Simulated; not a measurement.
# Ti2Se2, PBE +U: a self-consistent calculation at fixed positions

Program: an electronic-structure code (development build), plane waves with its own PAW datasets. The cell is a known structure type with other elements put in, at an estimated volume. It was generated, and needn't be a real material.

## Input

Lengths are in Å, energies in eV and positions fractional. Keys for the starting density, mixing and convergence are left out.

```yaml
crystal:
  lattice:
    - [5.66684713, 2.83342357, 2.83342357]
    - [2.83342357, 5.66684713, 2.83342357]
    - [2.83342357, 2.83342357, 5.66684713]
  atoms:
    - { symbol: Ti, position: [0.0, 0.0, 0.0], spin: 2.0 }
    - { symbol: Ti, position: [0.5, 0.5, 0.5], spin: -2.0 }
    - { symbol: Se, position: [0.25, 0.25, 0.25] }
    - { symbol: Se, position: [0.75, 0.75, 0.75] }
kpoints:
  mp_grid: { grid: [5, 5, 5], shift: [0.5, 0.5, 0.5] }
magnetization:
  spin_polarized: true
scf:
  occupations: { method: fermi_dirac, width: 0.0938 }
hamiltonian:
  pseudopotentials: { kind: paw }
  xc: pbe
  hubbard:
    projectors: all-electron-ortho-atomic
    sites: [{ species: Ti, l: d, u_eff: 3.05 }]
basis:
  ecutwfc: 420
```

## Result

- Free energy: -15937.5259 eV per cell, -3984.3815 eV per atom (its zero depends on the PAW datasets)
- Energy extrapolated to zero smearing: -15937.5259 eV per cell
- Valence electrons: 56
- k-points at the start of the run: 63 (the crystal's symmetry wasn't imposed)
- Spin: collinear
- Total spin moment of the cell: about 0.0 μB

Electrons near each atom are the smooth valence density's integral over a sphere (radii in Å: Ti 1.40, Se 1.40). The spheres may overlap, only waves up to 11 Å⁻¹ are summed, and the values aren't ionic charges. The spin moments are the program's own, from other spheres that don't overlap.

| Atom | Electrons | Spin moment, μB |
|---|---|---|
| Ti 1 | 10.54 | 1.67 |
| Ti 2 | 10.54 | -1.67 |
| Se 3 | 15.09 | 0.00 |
| Se 4 | 15.09 | 0.00 |

Long-wave Fourier components of the smooth valence density, as the integral over the cell of the density times exp(-iG·r), in electrons:

| h k l | d, Å | Re | Im |
|---|---|---|---|
| 2 2 2 | 3.272 | -7.60 | 0.00 |
| 0 1 1 | 3.272 | -7.60 | 0.00 |
| 1 0 1 | 3.272 | -7.60 | 0.00 |
| 1 1 0 | 3.272 | -7.50 | 0.00 |
| 1 1 2 | 2.833 | 34.9 | 0.00 |
| 1 2 1 | 2.833 | 34.9 | 0.00 |
| 2 1 1 | 2.833 | 34.9 | 0.00 |
| 3 2 3 | 2.003 | 25.2 | 0.00 |
| 3 3 2 | 2.003 | 25.6 | 0.00 |
| 2 3 3 | 2.003 | 25.2 | 0.00 |
| 0 1 -1 | 2.003 | 25.6 | 0.00 |
| 1 0 -1 | 2.003 | 25.6 | 0.00 |
| 1 -1 0 | 2.003 | 25.3 | 0.00 |
| 3 3 4 | 1.709 | -5.44 | 0.00 |

This state isn't known to be the ground state.
